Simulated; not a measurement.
# V6Rh2, a composed functional: a self-consistent calculation at fixed positions

Program: an electronic-structure code (development build), plane waves with its own PAW datasets. The cell matches entry 1538188 of the Crystallography Open Database, at 1.018 times its volume per atom.

## Input

Lengths are in Å, energies in eV and positions fractional. Keys for the starting density, mixing and convergence are left out.

```yaml
crystal:
  lattice:
    - [4.794682, 0.0, 0.0]
    - [0.0, 4.794682, 0.0]
    - [0.0, 0.0, 4.794682]
  atoms:
    - { symbol: V, position: [0.25, 0.0, 0.5] }
    - { symbol: V, position: [0.5, 0.75, 0.0] }
    - { symbol: V, position: [0.75, 0.0, 0.5] }
    - { symbol: V, position: [0.5, 0.25, 0.0] }
    - { symbol: V, position: [0.0, 0.5, 0.75] }
    - { symbol: V, position: [0.0, 0.5, 0.25] }
    - { symbol: Rh, position: [0.0, 0.0, 0.0] }
    - { symbol: Rh, position: [0.5, 0.5, 0.5] }
kpoints:
  mp_grid: { grid: [4, 4, 4], shift: [0.0, 0.0, 0.0] }
magnetization:
  spin_polarized: false
scf:
  occupations: { method: fermi_dirac }
  lower_state_search: "off"
hamiltonian:
  pseudopotentials: { kind: paw }
  xc: { exchange: { rpbe: 0.72, slater: 0.28 }, correlation: pbe }
basis:
  ecutwfc: 420
```

## Result

- Free energy: -30087.5085 eV per cell, -3760.9386 eV per atom (its zero depends on the PAW datasets)
- Energy extrapolated to zero smearing: -30087.3942 eV per cell
- Valence electrons: 112
- k-points at the start of the run: 10
- Spin: not polarised

Electrons near each atom are the smooth valence density's integral over a sphere (radii in Å: V 1.40, Rh 1.40). The spheres may overlap, only waves up to 11 Å⁻¹ are summed, and the values aren't ionic charges.

| Atom | Electrons |
|---|---|
| V 1 | 12.46 |
| V 2 | 12.46 |
| V 3 | 12.46 |
| V 4 | 12.46 |
| V 5 | 12.46 |
| V 6 | 12.46 |
| Rh 7 | 16.53 |
| Rh 8 | 16.53 |

Long-wave Fourier components of the smooth valence density, as its integral over the cell times exp(-iG·r), in electrons:

| h k l | d, Å | Re | Im |
|---|---|---|---|
| 0 1 1 | 3.390 | 5.30 | 0.00 |
| 0 1 -1 | 3.390 | 5.30 | 0.00 |
| 1 0 1 | 3.390 | 5.30 | 0.00 |
| 1 0 -1 | 3.390 | 5.30 | 0.00 |
| 1 1 0 | 3.390 | 5.30 | 0.00 |
| 1 -1 0 | 3.390 | 5.30 | 0.00 |
| 0 0 2 | 2.397 | 30.9 | 0.00 |
| 0 2 0 | 2.397 | 30.9 | 0.00 |
| 2 0 0 | 2.397 | 30.9 | 0.00 |
| 0 1 2 | 2.144 | 24.4 | 0.00 |
| 0 1 -2 | 2.144 | 24.4 | 0.00 |
| 0 2 1 | 2.144 | -24.4 | 0.00 |
| 0 2 -1 | 2.144 | -24.4 | 0.00 |
| 1 0 2 | 2.144 | -24.4 | 0.00 |

This state isn't known to be the ground state.
